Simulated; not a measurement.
# Ca2ZnN2, a composed functional: a self-consistent calculation at fixed positions

Program: an electronic-structure code (development build), plane waves with its own PAW datasets. The cell is a crystal's, with a point defect. It was generated, and needn't be a real material.

## Input

Lengths are in Å, energies in eV and positions fractional. Keys for the starting density, mixing and convergence are left out.

```yaml
crystal:
  lattice:
    - [-0.001747, 3.593751, -0.073242]
    - [3.616327, -0.001747, -0.010688]
    - [1.826166, 1.925361, -6.470312]
  atoms:
    - { symbol: Ca, position: [0.012635, 0.994019, 0.000755] }
    - { symbol: Ca, position: [0.324753, 0.330435, 0.330886] }
    - { symbol: Zn, position: [0.664487, 0.666197, 0.671852] }
    - { symbol: "N", position: [0.153972, 0.137251, 0.706202] }
    - { symbol: "N", position: [0.849144, 0.83916, 0.294967] }
kpoints:
  mp_grid: { grid: [3, 3, 2], shift: [0, 0, 0] }
magnetization:
  spin_polarized: false
scf:
  occupations: { method: gaussian, width: 0.2401 }
hamiltonian:
  pseudopotentials: { kind: paw }
  xc:
    exchange: hjs_pbesol
    correlation: pbesol
    exx: { coeff: 0.327, omega: 0.259 }
basis:
  ecutwfc: 420
```

## Result

The hybrid ran on the mesh above. Its free energy and density were then corrected to a 5×5×3 mesh, by adding the change that a PBEsol run showed between the two meshes.

- Free energy: -7660.9126 eV per cell, -1532.1825 eV per atom (its zero depends on the PAW datasets)
- Valence electrons: 42
- k-points at the start of the run: 10
- Spin: not polarised

Electrons near each atom are the smooth valence density's integral over a sphere (radii in Å: Ca 1.40, Zn 1.40, N 1.02). The spheres may overlap, only waves up to 11 Å⁻¹ are summed, and the values aren't ionic charges.

| Atom | Electrons |
|---|---|
| Ca 1 | 9.48 |
| Ca 2 | 8.56 |
| Zn 3 | 10.84 |
| N 4 | 4.69 |
| N 5 | 4.80 |

Long-wave Fourier components of the smooth valence density, as the integral over the cell of the density times exp(-iG·r), in electrons:

| h k l | d, Å | Re | Im |
|---|---|---|---|
| 0 0 1 | 6.424 | -3.52 | 2.12 |
| 1 0 1 | 3.496 | 3.21 | -3.16 |
| 0 1 1 | 3.486 | 3.19 | -1.82 |
| 0 1 0 | 3.476 | 3.52 | 2.93 |
| 1 0 0 | 3.423 | 3.44 | 1.63 |
| 0 0 2 | 3.212 | -8.62 | -2.06 |
| 1 0 2 | 2.808 | 12.8 | -0.42 |
| 0 1 2 | 2.771 | 12.6 | -0.57 |
| 0 1 -1 | 2.755 | 12.6 | 0.13 |
| 1 0 -1 | 2.699 | 12.3 | 0.29 |
| 1 -1 0 | 2.550 | 23.3 | -0.82 |
| 1 1 1 | 2.547 | 23.3 | 0.42 |
| 1 1 2 | 2.395 | -1.80 | 2.10 |
| 1 -1 1 | 2.390 | -2.33 | 1.97 |

This state isn't known to be the ground state.
